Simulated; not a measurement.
# GeAg2S4Ba, HSE06: a self-consistent calculation at fixed positions

Program: an electronic-structure code (development build), plane waves with its own PAW datasets. The cell matches entry 7209358 of the Crystallography Open Database, at 1.008 times its volume per atom.

## Input

Lengths are in Å, energies in eV and positions fractional. Keys for the starting density, mixing and convergence are left out.

```yaml
crystal:
  lattice:
    - [-3.42255, 3.42255, 4.018539]
    - [3.42255, -3.42255, 4.018539]
    - [3.42255, 3.42255, -4.018539]
  atoms:
    - { symbol: Ge, position: [0.5, 0.5, 0.0] }
    - { symbol: Ag, position: [0.75, 0.25, 0.5] }
    - { symbol: Ag, position: [0.25, 0.75, 0.5] }
    - { symbol: S, position: [0.5323, 0.5323, 0.3766] }
    - { symbol: S, position: [0.4677, 0.8443, 0.0] }
    - { symbol: S, position: [0.1557, 0.1557, 0.6234] }
    - { symbol: S, position: [0.8443, 0.4677, 0.0] }
    - { symbol: Ba, position: [0.0, 0.0, 0.0] }
kpoints:
  mp_grid: { grid: [2, 2, 2], shift: [0, 0, 0] }
magnetization:
  spin_polarized: false
scf:
  occupations: { method: methfessel_paxton, width: 0.0429 }
hamiltonian:
  pseudopotentials: { kind: paw }
  xc: hse06
basis:
  ecutwfc: 420
```

## Result

The hybrid ran on the mesh above. Its free energy and density were then corrected to a 4×4×4 mesh, by adding the change that a PBE run showed between the two meshes.

- Free energy: -29055.1459 eV per cell, -3631.8932 eV per atom (its zero depends on the PAW datasets)
- Valence electrons: 86
- k-points at the start of the run: 4
- Spin: not polarised

Electrons near each atom are the smooth valence density's integral over a sphere (radii in Å: Ge 1.40, Ag 1.40, S 1.32, Ba 1.40). The spheres may overlap, only waves up to 11 Å⁻¹ are summed, and the values aren't ionic charges.

| Atom | Electrons |
|---|---|
| Ge 1 | 13.38 |
| Ag 2 | 17.99 |
| Ag 3 | 17.99 |
| S 4 | 5.42 |
| S 5 | 5.42 |
| S 6 | 5.42 |
| S 7 | 5.42 |
| Ba 8 | 7.32 |

Long-wave Fourier components of the smooth valence density, as its integral over the cell times exp(-iG·r), in electrons:

| h k l | d, Å | Re | Im |
|---|---|---|---|
| 0 1 0 | 5.211 | -9.27 | 0.00 |
| 0 1 -1 | 5.211 | -9.27 | 0.00 |
| 1 0 0 | 5.211 | -9.27 | 0.00 |
| 1 0 -1 | 5.211 | -9.27 | 0.00 |
| 0 0 1 | 4.840 | -11.6 | 0.00 |
| 1 -1 0 | 4.840 | -11.6 | 0.00 |
| 1 1 -1 | 4.019 | -19.6 | 0.00 |
| 1 -1 1 | 3.423 | 32.8 | 0.00 |
| 1 -1 -1 | 3.423 | 32.8 | 0.00 |
| 0 2 -1 | 3.092 | 38.5 | 8.86 |
| 1 1 0 | 3.092 | 38.5 | -8.86 |
| 1 1 -2 | 3.092 | 38.5 | -8.86 |
| 2 0 -1 | 3.092 | 38.5 | 8.86 |
| 0 1 1 | 2.861 | -4.71 | 5.35 |

This state isn't known to be the ground state.
